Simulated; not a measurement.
# Cd6Se8, r2SCAN: a self-consistent calculation at fixed positions

Program: an electronic-structure code (development build), plane waves with its own PAW datasets. The cell is a known structure type with other elements put in, then strained and with its atoms displaced. It was generated, and needn't be a real material.

## Input

Lengths are in Å, energies in eV and positions fractional. Keys for the starting density, mixing and convergence are left out.

```yaml
crystal:
  lattice:
    - [-0.073401, 5.704963, 5.757163]
    - [5.444981, 0.11789, 5.565873]
    - [5.567124, 5.635815, -0.004253]
  atoms:
    - { symbol: Cd, position: [0.002671, 2.9e-05, 0.995351] }
    - { symbol: Cd, position: [0.285107, 0.248312, 0.244441] }
    - { symbol: Cd, position: [0.618511, 0.655841, 0.617966] }
    - { symbol: Cd, position: [0.121195, 0.628724, 0.63932] }
    - { symbol: Cd, position: [0.615006, 0.618104, 0.138504] }
    - { symbol: Cd, position: [0.627325, 0.131877, 0.608447] }
    - { symbol: Se, position: [0.395148, 0.412145, 0.364143] }
    - { symbol: Se, position: [0.401182, 0.846989, 0.879908] }
    - { symbol: Se, position: [0.372851, 0.406289, 0.857755] }
    - { symbol: Se, position: [0.868647, 0.409653, 0.838864] }
    - { symbol: Se, position: [0.853496, 0.38097, 0.373395] }
    - { symbol: Se, position: [0.856152, 0.864355, 0.863203] }
    - { symbol: Se, position: [0.380808, 0.822018, 0.386398] }
    - { symbol: Se, position: [0.870671, 0.863779, 0.398362] }
kpoints:
  mp_grid: { grid: [3, 3, 3], shift: [0.5, 0.5, 0.0] }
magnetization:
  spin_polarized: false
scf:
  occupations: { method: methfessel_paxton, width: 0.1309 }
  lower_state_search: "off"
hamiltonian:
  pseudopotentials: { kind: paw }
  xc: r2scan
total_charge: 2
basis:
  ecutwfc: 500
```

## Result

- Free energy: -93454.6735 eV per cell, -6675.3338 eV per atom (its zero depends on the PAW datasets)
- Energy extrapolated to zero smearing: -93454.6741 eV per cell
- Valence electrons: 246
- k-points at the start of the run: 14
- Spin: not polarised

Electrons near each atom are the smooth valence density's integral over a sphere (radii in Å: Cd 1.40, Se 1.40). The spheres may overlap, only waves up to 11 Å⁻¹ are summed, and the values aren't ionic charges.

| Atom | Electrons |
|---|---|
| Cd 1 | 18.69 |
| Cd 2 | 18.66 |
| Cd 3 | 18.76 |
| Cd 4 | 18.79 |
| Cd 5 | 18.88 |
| Cd 6 | 18.67 |
| Se 7 | 15.04 |
| Se 8 | 14.95 |
| Se 9 | 14.90 |
| Se 10 | 14.90 |
| Se 11 | 14.82 |
| Se 12 | 14.89 |
| Se 13 | 14.97 |
| Se 14 | 14.94 |

Long-wave Fourier components of the smooth valence density, as its integral over the cell times exp(-iG·r), in electrons:

| h k l | d, Å | Re | Im |
|---|---|---|---|
| 1 0 0 | 6.598 | -18.7 | 13.4 |
| 0 0 1 | 6.494 | -14.1 | 11.2 |
| 1 1 1 | 6.485 | -11.4 | -17.3 |
| 0 1 0 | 6.307 | -18.9 | 22.3 |
| 1 1 0 | 5.659 | 7.31 | 3.10 |
| 1 0 1 | 5.609 | 0.14 | 3.23 |
| 0 1 1 | 5.540 | -4.75 | 0.05 |
| 2 1 1 | 4.052 | 32.6 | -0.01 |
| 1 0 -1 | 4.030 | 31.0 | -15.4 |
| 1 1 2 | 3.961 | 31.1 | 6.94 |
| 1 -1 0 | 3.923 | 32.0 | 6.35 |
| 0 1 -1 | 3.919 | 33.1 | -3.50 |
| 1 2 1 | 3.891 | 35.1 | -1.05 |
| 2 1 0 | 3.466 | 30.1 | 26.5 |

This state isn't known to be the ground state.
